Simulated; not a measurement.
# O4Sr2Ru2, PBE with spin-orbit coupling: a self-consistent calculation at fixed positions

Program: an electronic-structure code (development build), plane waves with its own PAW datasets. The cell is a known structure type with other elements put in, at an estimated volume. It was generated, and needn't be a real material.

## Input

Lengths are in Å, energies in eV and positions fractional. Keys for the starting density, mixing and convergence are left out.

```yaml
crystal:
  lattice:
    - [3.70595, 0.0, 0.0]
    - [0.0, 3.70595, 0.0]
    - [0.0, 0.0, 7.690017]
  atoms:
    - { symbol: O, position: [0.75, 0.25, 0.0] }
    - { symbol: O, position: [0.25, 0.75, 0.0] }
    - { symbol: Sr, position: [0.25, 0.25, 0.6598] }
    - { symbol: Sr, position: [0.75, 0.75, 0.3402] }
    - { symbol: Ru, position: [0.25, 0.25, 0.0768] }
    - { symbol: Ru, position: [0.75, 0.75, 0.9232] }
    - { symbol: O, position: [0.25, 0.25, 0.3188] }
    - { symbol: O, position: [0.75, 0.75, 0.6812] }
kpoints:
  mp_grid: { grid: [5, 5, 3], shift: [0.0, 0.0, 0.0] }
magnetization:
  noncollinear: true
  spin_orbit: true
scf:
  occupations: { method: fermi_dirac, width: 0.0892 }
hamiltonian:
  pseudopotentials: { kind: paw_fr }
  xc: pbe
basis:
  ecutwfc: 420
```

## Result

- Free energy: -21116.0287 eV per cell, -2639.5036 eV per atom (its zero depends on the PAW datasets)
- Energy extrapolated to zero smearing: -21115.9700 eV per cell
- Valence electrons: 76
- k-points at the start of the run: 12
- Spin: spinor wavefunctions, with every site's spin moment under 0.01 μB

Electrons near each atom are the smooth valence density's integral over a sphere (radii in Å: O 0.95, Sr 1.40, Ru 1.40). The spheres may overlap, only waves up to 11 Å⁻¹ are summed, and the values aren't ionic charges.

| Atom | Electrons |
|---|---|
| O 1 | 5.92 |
| O 2 | 5.92 |
| Sr 3 | 8.16 |
| Sr 4 | 8.16 |
| Ru 5 | 16.34 |
| Ru 6 | 16.34 |
| O 7 | 5.72 |
| O 8 | 5.72 |

Long-wave Fourier components of the smooth valence density, as its integral over the cell times exp(-iG·r), in electrons:

| h k l | d, Å | Re | Im |
|---|---|---|---|
| 0 0 1 | 7.690 | 23.3 | 0.00 |
| 0 0 2 | 3.845 | 11.5 | 0.00 |
| 0 1 1 | 3.338 | -9.65 | 0.00 |
| 0 1 -1 | 3.338 | 9.65 | 0.00 |
| 1 0 1 | 3.338 | -9.65 | 0.00 |
| 1 0 -1 | 3.338 | 9.65 | 0.00 |
| 0 1 2 | 2.668 | -15.0 | 0.00 |
| 0 1 -2 | 2.668 | 15.0 | 0.00 |
| 1 0 2 | 2.668 | -15.0 | 0.00 |
| 1 0 -2 | 2.668 | 15.0 | 0.00 |
| 1 1 0 | 2.620 | -24.9 | 0.00 |
| 1 -1 0 | 2.620 | 24.9 | 0.00 |
| 0 0 3 | 2.563 | 25.1 | 0.00 |
| 1 1 1 | 2.480 | 0.70 | 0.00 |

This state isn't known to be the ground state.
